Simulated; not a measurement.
# GaMn3N, r2SCAN +U: a self-consistent calculation at fixed positions

Program: an electronic-structure code (development build), plane waves with its own PAW datasets. The cell is a slab in vacuum. It was generated, and needn't be a real material.

## Input

Lengths are in Å, energies in eV and positions fractional. Keys for the starting density, mixing and convergence are left out.

```yaml
crystal:
  lattice:
    - [5.437288, 0.0, 0.0]
    - [-0.196667, 3.91697, 0.0]
    - [0.0, 0.0, 18.59092855]
  atoms:
    - { symbol: Ga, position: [0.125016, 0.061205, 0.45814479] }
    - { symbol: Mn, position: [0.890906, 0.471517, 0.54278777], spin: 4.5 }
    - { symbol: Mn, position: [0.610596, 0.001042, 0.45989551], spin: 4.5 }
    - { symbol: Mn, position: [0.396304, 0.469501, 0.53354205], spin: 4.5 }
    - { symbol: "N", position: [0.610795, 0.520919, 0.45721224] }
kpoints:
  mp_grid: { grid: [4, 5, 1], shift: [0.5, 0.0, 0.0] }
magnetization:
  spin_polarized: true
scf:
  occupations: { method: fermi_dirac }
hamiltonian:
  pseudopotentials: { kind: paw }
  xc: r2scan
  hubbard:
    projectors: all-electron-ortho-atomic
    sites: [{ species: Mn, l: d, u_eff: 1.36 }]
efield:
  axis: 3
  dipole_correction: true
  amplitude: -0.024
basis:
  ecutwfc: 500
```

## Result

- Free energy: -15882.6875 eV per cell, -3176.5375 eV per atom (its zero depends on the PAW datasets)
- Energy extrapolated to zero smearing: -15882.6462 eV per cell
- Valence electrons: 63
- k-points at the start of the run: 10
- Spin: collinear
- Total spin moment of the cell: about 4.8 μB

Electrons near each atom are the smooth valence density's integral over a sphere (radii in Å: Ga 1.40, Mn 1.40, N 1.02). The spheres may overlap, only waves up to 11 Å⁻¹ are summed, and the values aren't ionic charges. The spin moments are the program's own, from other spheres that don't overlap.

| Atom | Electrons | Spin moment, μB |
|---|---|---|
| Ga 1 | 11.94 | -0.04 |
| Mn 2 | 13.95 | 4.03 |
| Mn 3 | 14.56 | -3.33 |
| Mn 4 | 14.52 | 3.31 |
| N 5 | 4.98 | -0.01 |

Long-wave Fourier components of the smooth valence density, as the integral over the cell of the density times exp(-iG·r), in electrons:

| h k l | d, Å | Re | Im |
|---|---|---|---|
| 0 0 1 | 18.591 | -60.3 | -1.33 |
| 0 0 2 | 9.296 | 52.7 | 2.48 |
| 0 0 3 | 6.197 | -41.6 | -3.25 |
| 1 0 0 | 5.430 | -5.67 | 3.43 |
| 1 0 1 | 5.213 | 5.86 | -1.37 |
| 1 0 -1 | 5.213 | 5.33 | -5.03 |
| 1 0 2 | 4.689 | -5.92 | -0.83 |
| 1 0 -2 | 4.689 | -4.83 | 5.94 |
| 0 0 4 | 4.648 | 28.6 | 3.53 |
| 1 0 3 | 4.084 | 5.82 | 2.86 |
| 1 0 -3 | 4.084 | 4.16 | -6.03 |
| 0 1 0 | 3.917 | -5.82 | -7.75 |
| 0 1 1 | 3.833 | 5.81 | -2.10 |
| 0 1 -1 | 3.833 | 5.48 | 17.0 |

A later search on this cell and these settings reached a state 24 meV per atom lower, so the state above isn't the ground state.
